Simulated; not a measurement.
# Lu4Se8Mg2, a composed functional: a self-consistent calculation at fixed positions

Program: an electronic-structure code (development build), plane waves with its own PAW datasets. The cell is a known structure type with other elements put in, at an estimated volume. It was generated, and needn't be a real material.

## Input

Lengths are in Å, energies in eV and positions fractional. Keys for the starting density, mixing and convergence are left out.

```yaml
crystal:
  lattice:
    - [0.0, 5.754659, 5.754659]
    - [5.754659, 0.0, 5.754659]
    - [5.754659, 5.754659, 0.0]
  atoms:
    - { symbol: Lu, position: [0.625, 0.625, 0.625] }
    - { symbol: Lu, position: [0.125, 0.625, 0.625] }
    - { symbol: Lu, position: [0.625, 0.625, 0.125] }
    - { symbol: Lu, position: [0.625, 0.125, 0.625] }
    - { symbol: Se, position: [0.374, 0.374, 0.374] }
    - { symbol: Se, position: [0.372, 0.876, 0.876] }
    - { symbol: Se, position: [0.374, 0.374, 0.878] }
    - { symbol: Se, position: [0.876, 0.372, 0.876] }
    - { symbol: Se, position: [0.878, 0.374, 0.374] }
    - { symbol: Se, position: [0.876, 0.876, 0.876] }
    - { symbol: Se, position: [0.374, 0.878, 0.374] }
    - { symbol: Se, position: [0.876, 0.876, 0.372] }
    - { symbol: Mg, position: [0.0, 0.0, 0.0] }
    - { symbol: Mg, position: [0.25, 0.25, 0.25] }
kpoints:
  mp_grid: { grid: [3, 3, 3], shift: [0.0, 0.0, 0.0] }
magnetization:
  spin_polarized: false
scf:
  occupations: { method: cold, width: 0.0226 }
  lower_state_search: "off"
hamiltonian:
  pseudopotentials: { kind: paw }
  xc: { exchange: rpw86, correlation: lyp }
basis:
  ecutwfc: 420
```

## Result

- Free energy: -107079.4653 eV per cell, -7648.5332 eV per atom (its zero depends on the PAW datasets)
- Energy extrapolated to zero smearing: -107079.4653 eV per cell
- Valence electrons: 248
- k-points at the start of the run: 4
- Spin: not polarised

Electrons near each atom are the smooth valence density's integral over a sphere (radii in Å: Lu 1.40, Se 1.40, Mg 1.40). The spheres may overlap, only waves up to 11 Å⁻¹ are summed, and the values aren't ionic charges.

| Atom | Electrons |
|---|---|
| Lu 1 | 22.70 |
| Lu 2 | 22.70 |
| Lu 3 | 22.70 |
| Lu 4 | 22.70 |
| Se 5 | 15.15 |
| Se 6 | 15.15 |
| Se 7 | 15.15 |
| Se 8 | 15.15 |
| Se 9 | 15.15 |
| Se 10 | 15.15 |
| Se 11 | 15.15 |
| Se 12 | 15.15 |
| Mg 13 | 9.14 |
| Mg 14 | 9.14 |

Long-wave Fourier components of the smooth valence density, as its integral over the cell times exp(-iG·r), in electrons:

| h k l | d, Å | Re | Im |
|---|---|---|---|
| 0 0 1 | 6.645 | -22.1 | 22.1 |
| 0 1 0 | 6.645 | -22.1 | 22.1 |
| 1 0 0 | 6.645 | -22.1 | 22.1 |
| 1 1 1 | 6.645 | -22.1 | -22.1 |
| 0 1 -1 | 4.069 | 15.7 | 0.00 |
| 1 0 -1 | 4.069 | 15.7 | 0.00 |
| 1 1 2 | 4.069 | 15.7 | 0.00 |
| 1 2 1 | 4.069 | 15.7 | 0.00 |
| 1 -1 0 | 4.069 | 15.7 | 0.00 |
| 2 1 1 | 4.069 | 15.7 | 0.00 |
| 0 1 2 | 3.470 | 33.9 | 33.9 |
| 0 2 1 | 3.470 | 33.9 | 33.9 |
| 1 0 2 | 3.470 | 33.9 | 33.9 |
| 1 1 -1 | 3.470 | 33.9 | -33.9 |

This state isn't known to be the ground state.
